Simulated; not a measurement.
# P7Nb8Zr8, r2SCAN: a self-consistent calculation at fixed positions

Program: an electronic-structure code (development build), plane waves with its own PAW datasets. The cell is a crystal's, with a point defect. It was generated, and needn't be a real material.

## Input

Lengths are in Å, energies in eV and positions fractional. Keys for the starting density, mixing and convergence are left out.

```yaml
crystal:
  lattice:
    - [6.944444, 3.621956, 0.084811]
    - [0.000982, 7.242017, -0.024035]
    - [0.117231, -0.02806, 8.436057]
  atoms:
    - { symbol: P, position: [0.275924, 0.498908, 0.646626] }
    - { symbol: P, position: [0.28288, 0.999137, 0.624823] }
    - { symbol: P, position: [0.231252, 0.767684, 0.140801] }
    - { symbol: P, position: [0.76133, 0.250277, 0.848943] }
    - { symbol: P, position: [0.786041, 0.748502, 0.874307] }
    - { symbol: P, position: [0.726274, 0.027437, 0.371632] }
    - { symbol: P, position: [0.746979, 0.509422, 0.373889] }
    - { symbol: Nb, position: [0.12342, 0.052947, 0.938369] }
    - { symbol: Nb, position: [0.117867, 0.547133, 0.931949] }
    - { symbol: Nb, position: [0.356193, 0.204553, 0.43568] }
    - { symbol: Nb, position: [0.378244, 0.693158, 0.439546] }
    - { symbol: Nb, position: [0.649597, 0.283569, 0.561325] }
    - { symbol: Nb, position: [0.632712, 0.807819, 0.544714] }
    - { symbol: Nb, position: [0.857324, 0.45601, 0.039907] }
    - { symbol: Nb, position: [0.84424, 0.944765, 0.054394] }
    - { symbol: Zr, position: [0.029978, 0.122464, 0.326796] }
    - { symbol: Zr, position: [0.015464, 0.588837, 0.335417] }
    - { symbol: Zr, position: [0.486966, 0.12377, 0.80797] }
    - { symbol: Zr, position: [0.46896, 0.642119, 0.839387] }
    - { symbol: Zr, position: [0.531615, 0.363655, 0.145002] }
    - { symbol: Zr, position: [0.536966, 0.856501, 0.163249] }
    - { symbol: Zr, position: [0.982938, 0.378063, 0.667189] }
    - { symbol: Zr, position: [0.021943, 0.853709, 0.653883] }
kpoints:
  mp_grid: { grid: [3, 3, 2], shift: [0.0, 0.0, 0.5] }
magnetization:
  spin_polarized: false
scf:
  occupations: { method: fermi_dirac, width: 0.0251 }
  lower_state_search: "off"
hamiltonian:
  pseudopotentials: { kind: paw }
  xc: r2scan
basis:
  ecutwfc: 500
```

## Result

- Free energy: -75402.6775 eV per cell, -3278.3773 eV per atom (its zero depends on the PAW datasets)
- Energy extrapolated to zero smearing: -75402.6641 eV per cell
- Valence electrons: 235
- k-points at the start of the run: 9
- Spin: not polarised

Electrons near each atom are the smooth valence density's integral over a sphere (radii in Å: P 1.39, Nb 1.40, Zr 1.40). The spheres may overlap, only waves up to 11 Å⁻¹ are summed, and the values aren't ionic charges.

| Atom | Electrons |
|---|---|
| P 1 | 5.05 |
| P 2 | 5.10 |
| P 3 | 4.79 |
| P 4 | 4.96 |
| P 5 | 5.25 |
| P 6 | 5.03 |
| P 7 | 5.08 |
| Nb 8 | 11.37 |
| Nb 9 | 11.53 |
| Nb 10 | 11.52 |
| Nb 11 | 11.51 |
| Nb 12 | 11.61 |
| Nb 13 | 11.65 |
| Nb 14 | 11.63 |
| Nb 15 | 11.61 |
| Zr 16 | 9.98 |
| Zr 17 | 10.05 |
| Zr 18 | 10.06 |
| Zr 19 | 10.00 |
| Zr 20 | 9.93 |
| Zr 21 | 9.99 |
| Zr 22 | 10.05 |
| Zr 23 | 10.12 |

Long-wave Fourier components of the smooth valence density, as the integral over the cell of the density times exp(-iG·r), in electrons:

| h k l | d, Å | Re | Im |
|---|---|---|---|
| 0 0 1 | 8.434 | -3.52 | 5.65 |
| 1 0 0 | 6.942 | 0.22 | 5.91 |
| 1 1 0 | 6.422 | -0.52 | -2.26 |
| 0 1 0 | 6.420 | -1.09 | 3.54 |
| 1 0 1 | 5.434 | 21.1 | 7.99 |
| 1 0 -1 | 5.288 | 10.7 | 4.85 |
| 0 1 -1 | 5.155 | -4.54 | 4.43 |
| 1 1 1 | 5.127 | 0.55 | 1.01 |
| 1 1 -1 | 5.092 | 5.66 | 0.54 |
| 0 1 1 | 5.063 | 0.97 | 3.16 |
| 0 0 2 | 4.217 | 22.0 | 4.72 |
| 2 1 0 | 3.900 | -4.37 | -5.95 |
| 1 -1 0 | 3.899 | -7.59 | 1.09 |
| 1 0 2 | 3.649 | 20.9 | 9.90 |

This state isn't known to be the ground state.
